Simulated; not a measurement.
# Mn8K8P8, a composed functional: a self-consistent calculation at fixed positions

Program: an electronic-structure code (development build), plane waves with its own PAW datasets. The cell is strained, with displaced atoms. It was generated, and needn't be a real material.

## Input

Lengths are in Å, energies in eV and positions fractional. Keys for the starting density, mixing and convergence are left out.

```yaml
crystal:
  lattice:
    - [8.697036, 4.308296, 0.060694]
    - [-0.016989, 8.650571, 0.018448]
    - [4.398926, 0.00805, 7.57865]
  atoms:
    - { symbol: Mn, position: [0.006261, 0.993202, 0.998097] }
    - { symbol: Mn, position: [0.993822, 0.504533, 0.99816] }
    - { symbol: Mn, position: [0.500453, 0.252015, 0.999723] }
    - { symbol: Mn, position: [0.502378, 0.751894, 0.001439] }
    - { symbol: Mn, position: [0.245702, 0.133489, 9.6e-05] }
    - { symbol: Mn, position: [0.25375, 0.626383, 0.000562] }
    - { symbol: Mn, position: [0.757515, 0.369556, 0.99739] }
    - { symbol: Mn, position: [0.750498, 0.882485, 0.999339] }
    - { symbol: K, position: [0.427432, 0.286151, 0.640794] }
    - { symbol: K, position: [0.425738, 0.786456, 0.651863] }
    - { symbol: K, position: [0.924115, 0.038854, 0.644588] }
    - { symbol: K, position: [0.930357, 0.537488, 0.640911] }
    - { symbol: K, position: [0.32251, 0.094667, 0.355655] }
    - { symbol: K, position: [0.321545, 0.585549, 0.351441] }
    - { symbol: K, position: [0.822753, 0.337767, 0.353221] }
    - { symbol: K, position: [0.826295, 0.833486, 0.356343] }
    - { symbol: P, position: [0.1579, 0.417394, 0.187944] }
    - { symbol: P, position: [0.158388, 0.922521, 0.181594] }
    - { symbol: P, position: [0.661562, 0.167558, 0.186024] }
    - { symbol: P, position: [0.65641, 0.664966, 0.185782] }
    - { symbol: P, position: [0.08661, 0.209068, 0.817914] }
    - { symbol: P, position: [0.096433, 0.696796, 0.812219] }
    - { symbol: P, position: [0.5965, 0.453176, 0.8091] }
    - { symbol: P, position: [0.597193, 0.944157, 0.809126] }
kpoints:
  mp_grid: { grid: [3, 3, 3], shift: [0.5, 0.5, 0.0] }
magnetization:
  spin_polarized: false
scf:
  occupations: { method: fermi_dirac }
  lower_state_search: "off"
hamiltonian:
  pseudopotentials: { kind: paw }
  xc: { exchange: { rpbe: 0.72, b88: 0.28 }, correlation: lda }
basis:
  ecutwfc: 420
```

## Result

- Free energy: -50142.1073 eV per cell, -2089.2545 eV per atom (its zero depends on the PAW datasets)
- Energy extrapolated to zero smearing: -50141.4611 eV per cell
- Valence electrons: 232
- k-points at the start of the run: 14
- Spin: not polarised

Electrons near each atom are the smooth valence density's integral over a sphere (radii in Å: Mn 1.40, K 1.40, P 1.39). The spheres may overlap, only waves up to 11 Å⁻¹ are summed, and the values aren't ionic charges.

| Atom | Electrons |
|---|---|
| Mn 1 | 14.22 |
| Mn 2 | 14.23 |
| Mn 3 | 14.18 |
| Mn 4 | 14.22 |
| Mn 5 | 14.21 |
| Mn 6 | 14.20 |
| Mn 7 | 14.25 |
| Mn 8 | 14.20 |
| K 9 | 7.87 |
| K 10 | 7.88 |
| K 11 | 7.87 |
| K 12 | 7.88 |
| K 13 | 7.87 |
| K 14 | 7.88 |
| K 15 | 7.88 |
| K 16 | 7.87 |
| P 17 | 4.47 |
| P 18 | 4.48 |
| P 19 | 4.48 |
| P 20 | 4.47 |
| P 21 | 4.51 |
| P 22 | 4.47 |
| P 23 | 4.45 |
| P 24 | 4.45 |

Long-wave Fourier components of the smooth valence density, as its integral over the cell times exp(-iG·r), in electrons:

| h k l | d, Å | Re | Im |
|---|---|---|---|
| 1 0 1 | 7.582 | 0.03 | 0.16 |
| 0 0 1 | 7.553 | 87.4 | 0.41 |
| 0 1 0 | 7.513 | -0.51 | -0.61 |
| 1 0 0 | 7.503 | 1.18 | 0.34 |
| 1 1 0 | 7.476 | -0.01 | 0.43 |
| 1 1 1 | 6.162 | 1.29 | -0.70 |
| 0 1 -1 | 6.151 | 1.15 | 0.00 |
| 1 -1 1 | 4.773 | -0.96 | -0.01 |
| 0 1 1 | 4.764 | 0.14 | 0.46 |
| 2 1 1 | 4.760 | -0.42 | -2.20 |
| 1 1 -1 | 4.740 | 0.54 | -1.01 |
| 1 0 2 | 4.381 | 0.89 | 1.41 |
| 2 0 1 | 4.353 | -0.02 | 0.48 |
| 1 -1 0 | 4.341 | -0.07 | 0.57 |

This state isn't known to be the ground state.
